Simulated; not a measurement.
# La6Sb2O6, PBEsol: a self-consistent calculation at fixed positions

Program: an electronic-structure code (development build), plane waves with its own PAW datasets. The cell is a slab in vacuum. It was generated, and needn't be a real material.

## Input

Lengths are in Å, energies in eV and positions fractional. Keys for the starting density, mixing and convergence are left out.

```yaml
crystal:
  lattice:
    - [7.176486, 0.0, 0.0]
    - [-1.611398, 11.082493, 0.0]
    - [0.0, 0.0, 18.05149039]
  atoms:
    - { symbol: La, position: [0.702703, 0.581012, 0.52562668] }
    - { symbol: La, position: [0.131363, 0.453639, 0.48199895] }
    - { symbol: La, position: [0.765577, 0.24376, 0.56471134] }
    - { symbol: La, position: [0.095081, 0.787348, 0.43279046] }
    - { symbol: La, position: [0.544989, 0.929137, 0.46019916] }
    - { symbol: La, position: [0.286245, 0.117573, 0.53768123] }
    - { symbol: Sb, position: [0.274857, 0.731155, 0.57909851] }
    - { symbol: Sb, position: [0.529935, 0.302059, 0.42090149] }
    - { symbol: O, position: [0.910544, 0.461318, 0.55800204] }
    - { symbol: O, position: [0.938475, 0.598814, 0.43827236] }
    - { symbol: O, position: [0.554452, 0.07176, 0.57866929] }
    - { symbol: O, position: [0.258475, 0.985948, 0.42332735] }
    - { symbol: O, position: [0.031194, 0.227542, 0.49017759] }
    - { symbol: O, position: [0.794488, 0.837645, 0.52063911] }
kpoints:
  mp_grid: { grid: [3, 2, 1], shift: [0.0, 0.5, 0.0] }
magnetization:
  spin_polarized: false
scf:
  occupations: { method: fermi_dirac }
hamiltonian:
  pseudopotentials: { kind: paw }
  xc: pbesol
basis:
  ecutwfc: 420
efield:
  axis: 3
  dipole_correction: true
```

## Result

- Free energy: -53159.9724 eV per cell, -3797.1409 eV per atom (its zero depends on the PAW datasets)
- Energy extrapolated to zero smearing: -53159.9515 eV per cell
- Valence electrons: 132
- k-points at the start of the run: 3
- Spin: not polarised

Electrons near each atom are the smooth valence density's integral over a sphere (radii in Å: La 1.40, Sb 1.40, O 0.95). The spheres may overlap, only waves up to 11 Å⁻¹ are summed, and the values aren't ionic charges.

| Atom | Electrons |
|---|---|
| La 1 | 8.21 |
| La 2 | 8.31 |
| La 3 | 8.29 |
| La 4 | 8.31 |
| La 5 | 8.22 |
| La 6 | 8.29 |
| Sb 7 | 13.07 |
| Sb 8 | 13.07 |
| O 9 | 5.70 |
| O 10 | 5.64 |
| O 11 | 5.63 |
| O 12 | 5.58 |
| O 13 | 5.54 |
| O 14 | 5.44 |

Long-wave Fourier components of the smooth valence density, as its integral over the cell times exp(-iG·r), in electrons:

| h k l | d, Å | Re | Im |
|---|---|---|---|
| 0 0 1 | 18.052 | -121 | 0.55 |
| 0 1 0 | 11.082 | -0.87 | -0.84 |
| 0 1 1 | 9.445 | -1.17 | 0.75 |
| 0 1 -1 | 9.445 | 3.52 | 1.03 |
| 0 0 2 | 9.026 | 90.7 | -1.10 |
| 1 0 0 | 7.102 | -2.49 | -5.37 |
| 0 1 2 | 6.998 | 1.46 | -0.63 |
| 0 1 -2 | 6.998 | -5.39 | -1.36 |
| 1 0 1 | 6.609 | -1.03 | 4.34 |
| 1 0 -1 | 6.609 | 2.87 | 3.80 |
| 1 -1 0 | 6.413 | -29.8 | -22.5 |
| 1 -1 1 | 6.043 | 15.2 | 11.2 |
| 1 -1 -1 | 6.043 | 36.2 | 27.0 |
| 0 0 3 | 6.017 | -52.2 | 1.64 |

This state isn't known to be the ground state.
